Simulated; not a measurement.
# Sr3O7Ti2, PBE: a self-consistent calculation at fixed positions

Program: an electronic-structure code (development build), plane waves with its own PAW datasets. The cell is disordered. It was generated, and needn't be a real material.

## Input

Lengths are in Å, energies in eV and positions fractional. Keys for the starting density, mixing and convergence are left out.

```yaml
crystal:
  lattice:
    - [6.033397, -0.083205, 0.17665]
    - [0.05715, 5.007773, -0.561306]
    - [0.568193, 0.628164, 5.518889]
  atoms:
    - { symbol: Sr, position: [0.203854, 0.143422, 0.494773] }
    - { symbol: O, position: [0.353532, 0.158022, 0.061975] }
    - { symbol: Sr, position: [0.511687, 0.635664, 0.450235] }
    - { symbol: Sr, position: [0.856347, 0.295084, 0.12838] }
    - { symbol: O, position: [0.703315, 0.852172, 0.107789] }
    - { symbol: O, position: [0.3511, 0.481209, 0.099966] }
    - { symbol: O, position: [0.126252, 0.598714, 0.262829] }
    - { symbol: O, position: [0.325849, 0.844979, 0.141619] }
    - { symbol: O, position: [0.052304, 0.894488, 0.186585] }
    - { symbol: O, position: [0.407506, 0.357957, 0.825335] }
    - { symbol: Ti, position: [0.14974, 0.686059, 0.847609] }
    - { symbol: Ti, position: [0.775147, 0.951284, 0.728448] }
kpoints:
  mp_grid: { grid: [3, 4, 3], shift: [0.0, 0.5, 0.5] }
magnetization:
  spin_polarized: false
scf:
  occupations: { method: fermi_dirac }
  lower_state_search: "off"
hamiltonian:
  pseudopotentials: { kind: paw }
  xc: pbe
basis:
  ecutwfc: 420
```

## Result

- Free energy: -19580.8167 eV per cell, -1631.7347 eV per atom (its zero depends on the PAW datasets)
- Energy extrapolated to zero smearing: -19580.6123 eV per cell
- Valence electrons: 96
- k-points at the start of the run: 18
- Spin: not polarised

Electrons near each atom are the smooth valence density's integral over a sphere (radii in Å: Sr 1.40, O 0.95, Ti 1.40). The spheres may overlap, only waves up to 11 Å⁻¹ are summed, and the values aren't ionic charges.

| Atom | Electrons |
|---|---|
| Sr 1 | 8.32 |
| O 2 | 5.61 |
| Sr 3 | 8.36 |
| Sr 4 | 8.26 |
| O 5 | 5.55 |
| O 6 | 5.67 |
| O 7 | 5.65 |
| O 8 | 5.64 |
| O 9 | 5.62 |
| O 10 | 5.60 |
| Ti 11 | 10.98 |
| Ti 12 | 10.77 |

Long-wave Fourier components of the smooth valence density, as its integral over the cell times exp(-iG·r), in electrons:

| h k l | d, Å | Re | Im |
|---|---|---|---|
| 1 0 0 | 5.986 | 0.74 | -16.0 |
| 0 0 1 | 5.537 | 16.2 | -8.30 |
| 0 1 0 | 5.039 | 3.66 | 10.7 |
| 1 0 1 | 4.354 | -4.50 | -4.87 |
| 1 -1 0 | 3.867 | 5.48 | 7.57 |
| 1 1 0 | 3.844 | 6.26 | 14.6 |
| 1 0 -1 | 3.826 | 7.23 | -2.56 |
| 0 1 1 | 3.733 | 0.03 | 4.32 |
| 0 1 -1 | 3.720 | -1.96 | -1.72 |
| 1 -1 1 | 3.297 | -11.7 | 2.00 |
| 1 1 1 | 3.292 | -13.4 | 10.5 |
| 1 -1 -1 | 3.057 | -6.85 | -7.33 |
| 1 1 -1 | 3.038 | 16.1 | 13.6 |
| 2 0 0 | 2.993 | -12.6 | 3.10 |

This state isn't known to be the ground state.
